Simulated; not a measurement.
# Pb4As2O6Cl4, PBE: a self-consistent calculation at fixed positions

Program: an electronic-structure code (development build), plane waves with its own PAW datasets. The cell is strained, with displaced atoms. It was generated, and needn't be a real material.

## Input

Lengths are in Å, energies in eV and positions fractional. Keys for the starting density, mixing and convergence are left out.

```yaml
crystal:
  lattice:
    - [6.473194, 0.016752, 0.000587]
    - [0.01444, 5.556524, 0.007347]
    - [-0.112162, 0.012063, 9.417958]
  atoms:
    - { symbol: Pb, position: [0.262903, 0.23085, 0.440223] }
    - { symbol: Pb, position: [0.713411, 0.740124, 0.559287] }
    - { symbol: Pb, position: [0.521261, 0.232274, 0.844924] }
    - { symbol: Pb, position: [0.48495, 0.770014, 0.160155] }
    - { symbol: As, position: [0.761879, 0.244649, 0.306485] }
    - { symbol: As, position: [0.221395, 0.733745, 0.694842] }
    - { symbol: O, position: [0.752882, 0.23233, 0.123178] }
    - { symbol: O, position: [0.272626, 0.764222, 0.875926] }
    - { symbol: O, position: [0.582904, 0.009738, 0.350376] }
    - { symbol: O, position: [0.398842, 0.495043, 0.646677] }
    - { symbol: O, position: [0.404432, 0.979951, 0.652212] }
    - { symbol: O, position: [0.589011, 0.475537, 0.355374] }
    - { symbol: Cl, position: [0.222777, 0.258406, 0.104739] }
    - { symbol: Cl, position: [0.753502, 0.737061, 0.905432] }
    - { symbol: Cl, position: [0.871533, 0.248579, 0.64627] }
    - { symbol: Cl, position: [0.097546, 0.749057, 0.345017] }
kpoints:
  mp_grid: { grid: [3, 3, 2], shift: [0.5, 0.5, 0.5] }
magnetization:
  spin_polarized: false
scf:
  occupations: { method: cold, width: 0.2413 }
  lower_state_search: "off"
hamiltonian:
  pseudopotentials: { kind: paw }
  xc: pbe
basis:
  ecutwfc: 420
```

## Result

- Free energy: -65061.8027 eV per cell, -4066.3627 eV per atom (its zero depends on the PAW datasets)
- Energy extrapolated to zero smearing: -65061.8129 eV per cell
- Valence electrons: 150
- k-points at the start of the run: 9
- Spin: not polarised

Electrons near each atom are the smooth valence density's integral over a sphere (radii in Å: Pb 1.40, As 1.40, O 0.95, Cl 1.28). The spheres may overlap, only waves up to 11 Å⁻¹ are summed, and the values aren't ionic charges.

| Atom | Electrons |
|---|---|
| Pb 1 | 11.75 |
| Pb 2 | 11.77 |
| Pb 3 | 11.73 |
| Pb 4 | 11.75 |
| As 5 | 15.35 |
| As 6 | 15.06 |
| O 7 | 5.58 |
| O 8 | 5.58 |
| O 9 | 5.69 |
| O 10 | 5.65 |
| O 11 | 5.64 |
| O 12 | 5.68 |
| Cl 13 | 6.11 |
| Cl 14 | 6.12 |
| Cl 15 | 6.19 |
| Cl 16 | 6.18 |

Long-wave Fourier components of the smooth valence density, as its integral over the cell times exp(-iG·r), in electrons:

| h k l | d, Å | Re | Im |
|---|---|---|---|
| 0 0 1 | 9.418 | -22.1 | -0.64 |
| 1 0 0 | 6.473 | -32.8 | 0.60 |
| 0 1 0 | 5.556 | 2.77 | -0.67 |
| 1 0 -1 | 5.364 | -21.9 | 1.06 |
| 1 0 1 | 5.305 | 15.1 | -0.35 |
| 0 1 1 | 4.791 | -18.4 | -1.95 |
| 0 1 -1 | 4.780 | 21.4 | 3.14 |
| 0 0 2 | 4.709 | -17.6 | 0.11 |
| 1 1 0 | 4.227 | 11.4 | -0.72 |
| 1 -1 0 | 4.205 | -16.8 | 0.50 |
| 1 1 -1 | 3.865 | 14.9 | -0.30 |
| 1 -1 -1 | 3.854 | -17.1 | 2.11 |
| 1 1 1 | 3.848 | -5.69 | 1.06 |
| 1 0 -2 | 3.829 | 13.5 | 2.45 |

This state isn't known to be the ground state.
